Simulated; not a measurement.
# Au2H6Eu2, PBE +U: a self-consistent calculation at fixed positions

Program: an electronic-structure code (development build), plane waves with its own PAW datasets. The cell is a known structure type with other elements put in, at an estimated volume. It was generated, and needn't be a real material.

## Input

Lengths are in Å, energies in eV and positions fractional. Keys for the starting density, mixing and convergence are left out.

```yaml
crystal:
  lattice:
    - [3.86421865, 0.0, 3.86421865]
    - [0.0, 3.86421865, 0.0]
    - [3.86421865, 0.0, -3.86421865]
  atoms:
    - { symbol: Au, position: [0.0, 0.0, 0.0] }
    - { symbol: Au, position: [0.5, 0.0, 0.5] }
    - { symbol: H, position: [0.25, 0.0, 0.25] }
    - { symbol: H, position: [0.75, 0.0, 0.75] }
    - { symbol: H, position: [0.0, 0.5, 0.0] }
    - { symbol: H, position: [0.5, 0.5, 0.5] }
    - { symbol: H, position: [0.25, 0.0, 0.75] }
    - { symbol: H, position: [0.75, 0.0, 0.25] }
    - { symbol: Eu, position: [0.0, 0.5, 0.5] }
    - { symbol: Eu, position: [0.5, 0.5, 0.0] }
kpoints:
  mp_grid: { grid: [4, 5, 4], shift: [0.5, 0.5, 0.5] }
magnetization:
  spin_polarized: true
scf:
  occupations: { method: fermi_dirac }
hamiltonian:
  pseudopotentials: { kind: paw }
  xc: pbe
  hubbard:
    projectors: all-electron-ortho-atomic
    sites: [{ species: Eu, l: f, u: 4.76, j: 0.78 }]
basis:
  ecutwfc: 420
```

## Result

- Free energy: -43929.1218 eV per cell, -4392.9122 eV per atom (its zero depends on the PAW datasets)
- Energy extrapolated to zero smearing: -43929.0906 eV per cell
- Valence electrons: 78
- k-points at the start of the run: 9
- Spin: collinear
- Total spin moment of the cell: about 14.2 μB

Electrons near each atom are the smooth valence density's integral over a sphere (radii in Å: Au 1.40, H 0.66, Eu 1.40). The spheres may overlap, only waves up to 11 Å⁻¹ are summed, and the values aren't ionic charges. The spin moments are the program's own, from other spheres that don't overlap.

| Atom | Electrons | Spin moment, μB |
|---|---|---|
| Au 1 | 18.08 | 0.00 |
| Au 2 | 18.08 | 0.00 |
| H 3 | 0.64 | -0.01 |
| H 4 | 0.64 | -0.01 |
| H 5 | 0.64 | -0.01 |
| H 6 | 0.64 | -0.01 |
| H 7 | 0.64 | -0.01 |
| H 8 | 0.64 | -0.01 |
| Eu 9 | 14.87 | 6.83 |
| Eu 10 | 14.87 | 6.83 |

Long-wave Fourier components of the smooth valence density, as its integral over the cell times exp(-iG·r), in electrons:

| h k l | d, Å | Re | Im |
|---|---|---|---|
| 1 0 -1 | 3.864 | 6.12 | 0.00 |
| 0 1 0 | 3.864 | 6.11 | 0.00 |
| 1 0 1 | 3.864 | 6.12 | 0.00 |
| 0 0 2 | 2.732 | 38.1 | 0.00 |
| 1 1 -1 | 2.732 | 38.1 | 0.00 |
| 1 -1 -1 | 2.732 | 38.1 | 0.00 |
| 1 1 1 | 2.732 | 38.1 | 0.00 |
| 1 -1 1 | 2.732 | 38.1 | 0.00 |
| 2 0 0 | 2.732 | 38.1 | 0.00 |
| 0 1 2 | 2.231 | -0.65 | 0.00 |
| 0 1 -2 | 2.231 | -0.65 | 0.00 |
| 2 1 0 | 2.231 | -0.65 | 0.00 |
| 2 -1 0 | 2.231 | -0.65 | 0.00 |
| 2 0 -2 | 1.932 | 26.9 | 0.00 |

This state isn't known to be the ground state.
